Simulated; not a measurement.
# Ir2Sb4, BLYP: a self-consistent calculation at fixed positions

Program: an electronic-structure code (development build), plane waves with its own PAW datasets. The cell is a known structure type with other elements put in, at an estimated volume. It was generated, and needn't be a real material.

## Input

Lengths are in Å, energies in eV and positions fractional. Keys for the starting density, mixing and convergence are left out.

```yaml
crystal:
  lattice:
    - [6.01485996, 0.0, 0.0]
    - [0.0, 6.77032441, 0.0]
    - [0.0, 0.0, 3.25076379]
  atoms:
    - { symbol: Ir, position: [0.0, 0.0, 0.0] }
    - { symbol: Ir, position: [0.5, 0.5, 0.5] }
    - { symbol: Sb, position: [0.1848, 0.3596, 0.0] }
    - { symbol: Sb, position: [0.8152, 0.6404, 0.0] }
    - { symbol: Sb, position: [0.6848, 0.1404, 0.5] }
    - { symbol: Sb, position: [0.3152, 0.8596, 0.5] }
kpoints:
  mp_grid: { grid: [3, 3, 6], shift: [0.5, 0.0, 0.0] }
magnetization:
  spin_polarized: false
scf:
  occupations: { method: fermi_dirac }
  lower_state_search: "off"
hamiltonian:
  pseudopotentials: { kind: paw }
  xc: blyp
basis:
  ecutwfc: 420
```

## Result

- Free energy: -49926.9898 eV per cell, -8321.1650 eV per atom (its zero depends on the PAW datasets)
- Energy extrapolated to zero smearing: -49926.9512 eV per cell
- Valence electrons: 94
- k-points at the start of the run: 16
- Spin: not polarised

Electrons near each atom are the smooth valence density's integral over a sphere (radii in Å: Ir 1.40, Sb 1.40). The spheres may overlap, only waves up to 11 Å⁻¹ are summed, and the values aren't ionic charges.

| Atom | Electrons |
|---|---|
| Ir 1 | 16.13 |
| Ir 2 | 16.13 |
| Sb 3 | 13.24 |
| Sb 4 | 13.24 |
| Sb 5 | 13.24 |
| Sb 6 | 13.24 |

Long-wave Fourier components of the smooth valence density, as the integral over the cell of the density times exp(-iG·r), in electrons:

| h k l | d, Å | Re | Im |
|---|---|---|---|
| 1 1 0 | 4.497 | 15.0 | 0.00 |
| 1 -1 0 | 4.497 | 15.0 | 0.00 |
| 0 2 0 | 3.385 | 14.9 | 0.00 |
| 2 0 0 | 3.007 | -4.16 | 0.00 |
| 1 2 0 | 2.950 | 31.4 | 0.00 |
| 1 -2 0 | 2.950 | -31.4 | 0.00 |
| 0 1 1 | 2.930 | -2.66 | 0.00 |
| 0 1 -1 | 2.930 | -2.66 | 0.00 |
| 1 0 1 | 2.860 | 32.7 | 0.00 |
| 1 0 -1 | 2.860 | 32.7 | 0.00 |
| 2 1 0 | 2.748 | -18.6 | 0.00 |
| 2 -1 0 | 2.748 | 18.6 | 0.00 |
| 1 1 1 | 2.634 | -22.4 | 0.00 |
| 1 1 -1 | 2.634 | -22.4 | 0.00 |

This state isn't known to be the ground state.
